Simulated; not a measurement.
# TbN, PBE: a self-consistent calculation at fixed positions

Program: an electronic-structure code (development build), plane waves with its own PAW datasets. The cell is a known structure type with other elements put in, at an estimated volume. It was generated, and needn't be a real material.

## Input

Lengths are in Å, energies in eV and positions fractional. Keys for the starting density, mixing and convergence are left out.

```yaml
crystal:
  lattice:
    - [0.0, 2.434924, 2.434924]
    - [2.434924, 0.0, 2.434924]
    - [2.434924, 2.434924, 0.0]
  atoms:
    - { symbol: Tb, position: [0.0, 0.0, 0.0] }
    - { symbol: "N", position: [0.5, 0.5, 0.5] }
kpoints:
  mp_grid: { grid: [6, 6, 6], shift: [0.0, 0.0, 0.0] }
magnetization:
  spin_polarized: false
scf:
  occupations: { method: fermi_dirac }
  lower_state_search: "off"
hamiltonian:
  pseudopotentials: { kind: paw }
  xc: pbe
basis:
  ecutwfc: 420
```

## Result

- Free energy: -10325.4938 eV per cell, -5162.7469 eV per atom (its zero depends on the PAW datasets)
- Energy extrapolated to zero smearing: -10325.1472 eV per cell
- Valence electrons: 24
- k-points at the start of the run: 16
- Spin: not polarised

Electrons near each atom are the smooth valence density's integral over a sphere (radii in Å: Tb 1.40, N 1.02). The spheres may overlap, only waves up to 11 Å⁻¹ are summed, and the values aren't ionic charges.

| Atom | Electrons |
|---|---|
| Tb 1 | 17.03 |
| N 2 | 4.80 |

Long-wave Fourier components of the smooth valence density, as its integral over the cell times exp(-iG·r), in electrons:

| h k l | d, Å | Re | Im |
|---|---|---|---|
| 0 1 0 | 2.812 | 7.75 | 0.00 |
| 1 0 0 | 2.812 | 7.75 | 0.00 |
| 1 1 1 | 2.812 | 7.75 | 0.00 |
| 0 0 1 | 2.812 | 7.75 | 0.00 |
| 0 1 1 | 2.435 | 12.5 | 0.00 |
| 1 0 1 | 2.435 | 12.5 | 0.00 |
| 1 1 0 | 2.435 | 12.5 | 0.00 |
| 1 -1 0 | 1.722 | 7.51 | 0.00 |
| 1 2 1 | 1.722 | 7.51 | 0.00 |
| 2 1 1 | 1.722 | 7.51 | 0.00 |
| 0 1 -1 | 1.722 | 7.51 | 0.00 |
| 1 0 -1 | 1.722 | 7.51 | 0.00 |
| 1 1 2 | 1.722 | 7.51 | 0.00 |
| 0 2 1 | 1.468 | 3.51 | 0.00 |

This state isn't known to be the ground state.
